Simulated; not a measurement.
# FeSnCu2S4, PBE: a self-consistent calculation at fixed positions

Program: an electronic-structure code (development build), plane waves with its own PAW datasets. The cell is a known structure type with other elements put in, then strained and with its atoms displaced. It was generated, and needn't be a real material.

## Input

Lengths are in Å, energies in eV and positions fractional. Keys for the starting density, mixing and convergence are left out.

```yaml
crystal:
  lattice:
    - [0.000295, 5.57493, 0.005291]
    - [5.585753, 0.000295, -0.006534]
    - [2.799262, 2.782561, -5.312298]
  atoms:
    - { symbol: Fe, position: [0.990498, 0.98281, 0.007528], spin: 4, spin_axis: [0.42297, 0.42045, -0.80269] }
    - { symbol: Sn, position: [0.506164, 0.499316, 0.006463] }
    - { symbol: Cu, position: [0.250657, 0.767357, 0.484885], spin: -1, spin_axis: [0.42297, 0.42045, -0.80269] }
    - { symbol: Cu, position: [0.756244, 0.259239, 0.493695], spin: 1, spin_axis: [0.42297, 0.42045, -0.80269] }
    - { symbol: S, position: [0.384734, 0.366003, 0.732087] }
    - { symbol: S, position: [0.632798, 0.092407, 0.264798] }
    - { symbol: S, position: [0.875398, 0.872933, 0.743303] }
    - { symbol: S, position: [0.109195, 0.624449, 0.260621] }
kpoints:
  mp_grid: { grid: [4, 4, 4], shift: [0.5, 0.5, 0.0] }
magnetization:
  noncollinear: true
  spin_orbit: false
scf:
  occupations: { method: fermi_dirac }
hamiltonian:
  pseudopotentials: { kind: paw }
  xc: pbe
basis:
  ecutwfc: 420
```

## Result

- Free energy: -27365.7618 eV per cell, -3420.7202 eV per atom (its zero depends on the PAW datasets)
- Energy extrapolated to zero smearing: -27365.7205 eV per cell
- Valence electrons: 92
- k-points at the start of the run: 32
- Spin: spinor wavefunctions
- Total spin moment of the cell: about (1.7, 1.6, -3.1) μB

Electrons near each atom are the smooth valence density's integral over a sphere (radii in Å: Fe 1.40, Sn 1.40, Cu 1.40, S 1.32). The spheres may overlap, only waves up to 11 Å⁻¹ are summed, and the values aren't ionic charges. The spin moments are the program's own, under a smooth weight round each atom that overlaps its neighbours', so an atom can show some of a neighbour's spin and they needn't add up to the total.

| Atom | Electrons | Spin moment (x, y, z), μB |
|---|---|---|
| Fe 1 | 15.40 | 1.28, 1.28, -2.44 |
| Sn 2 | 12.31 | 0.00, 0.00, -0.01 |
| Cu 3 | 18.61 | 0.04, 0.04, -0.08 |
| Cu 4 | 18.66 | 0.04, 0.04, -0.08 |
| S 5 | 5.36 | 0.03, 0.03, -0.07 |
| S 6 | 5.44 | 0.04, 0.04, -0.07 |
| S 7 | 5.47 | 0.03, 0.03, -0.07 |
| S 8 | 5.46 | 0.04, 0.04, -0.07 |

Long-wave Fourier components of the smooth valence density, as the integral over the cell of the density times exp(-iG·r), in electrons:

| h k l | d, Å | Re | Im |
|---|---|---|---|
| 0 0 1 | 5.312 | -10.5 | -3.42 |
| 0 1 1 | 4.949 | 3.81 | 1.07 |
| 1 0 0 | 4.940 | 3.70 | 1.89 |
| 0 1 0 | 4.939 | 4.35 | 1.92 |
| 1 0 1 | 4.933 | 1.92 | 0.41 |
| 1 1 1 | 3.946 | -9.68 | 1.81 |
| 1 -1 0 | 3.946 | -9.41 | -2.96 |
| 1 -1 -1 | 3.172 | 49.1 | -11.5 |
| 1 1 2 | 3.168 | 50.5 | -10.7 |
| 1 1 0 | 3.167 | 48.8 | 9.98 |
| 1 -1 1 | 3.163 | 50.3 | 13.3 |
| 0 1 2 | 2.994 | 1.72 | 0.73 |
| 1 0 -1 | 2.992 | 3.54 | 1.60 |
| 0 1 -1 | 2.988 | 1.21 | 2.02 |

This state isn't known to be the ground state.
